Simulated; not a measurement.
# Mo2V2Co2, PBE: a self-consistent calculation at fixed positions

Program: an electronic-structure code (development build), plane waves with its own PAW datasets. The cell is a known structure type with other elements put in, then strained and with its atoms displaced. It was generated, and needn't be a real material.

## Input

Lengths are in Å, energies in eV and positions fractional. Keys for the starting density, mixing and convergence are left out.

```yaml
crystal:
  lattice:
    - [4.550295, 0.077504, 0.029913]
    - [0.074678, 4.500011, -0.093767]
    - [0.050452, -0.164134, 7.547946]
  atoms:
    - { symbol: Mo, position: [0.969206, 0.99767, 0.579391] }
    - { symbol: Mo, position: [0.491051, 0.520336, 0.453807] }
    - { symbol: V, position: [0.057045, 0.036138, 0.99852] }
    - { symbol: V, position: [0.471634, 0.491435, 0.001665] }
    - { symbol: Co, position: [0.003449, 0.483347, 0.276401] }
    - { symbol: Co, position: [0.475854, 0.006958, 0.746286] }
kpoints:
  mp_grid: { grid: [4, 4, 3], shift: [0.5, 0.5, 0.0] }
magnetization:
  spin_polarized: false
scf:
  occupations: { method: fermi_dirac }
  lower_state_search: "off"
hamiltonian:
  pseudopotentials: { kind: paw }
  xc: pbe
basis:
  ecutwfc: 420
```

## Result

- Free energy: -25976.7542 eV per cell, -4329.4590 eV per atom (its zero depends on the PAW datasets)
- Energy extrapolated to zero smearing: -25976.4956 eV per cell
- Valence electrons: 88
- k-points at the start of the run: 24
- Spin: not polarised

Electrons near each atom are the smooth valence density's integral over a sphere (radii in Å: Mo 1.40, V 1.40, Co 1.39). The spheres may overlap, only waves up to 11 Å⁻¹ are summed, and the values aren't ionic charges.

| Atom | Electrons |
|---|---|
| Mo 1 | 12.13 |
| Mo 2 | 12.10 |
| V 3 | 11.58 |
| V 4 | 11.54 |
| Co 5 | 16.22 |
| Co 6 | 16.34 |

Long-wave Fourier components of the smooth valence density, as its integral over the cell times exp(-iG·r), in electrons:

| h k l | d, Å | Re | Im |
|---|---|---|---|
| 0 0 1 | 7.542 | -2.27 | 2.62 |
| 1 0 0 | 4.548 | -0.51 | -6.69 |
| 0 1 0 | 4.495 | -0.09 | -3.62 |
| 0 1 -1 | 3.936 | 3.00 | -39.3 |
| 1 0 1 | 3.920 | -0.75 | -26.6 |
| 1 0 -1 | 3.870 | -2.37 | 14.1 |
| 0 1 1 | 3.790 | 1.86 | 31.1 |
| 0 0 2 | 3.771 | 4.69 | 1.18 |
| 1 1 0 | 3.253 | 5.82 | -4.17 |
| 1 -1 0 | 3.144 | 7.07 | 1.95 |
| 1 1 -1 | 3.010 | 3.87 | -4.55 |
| 1 1 1 | 2.965 | 2.93 | -2.04 |
| 0 1 -2 | 2.952 | -3.10 | 14.9 |
| 1 -1 1 | 2.944 | 8.74 | -1.33 |

This state isn't known to be the ground state.
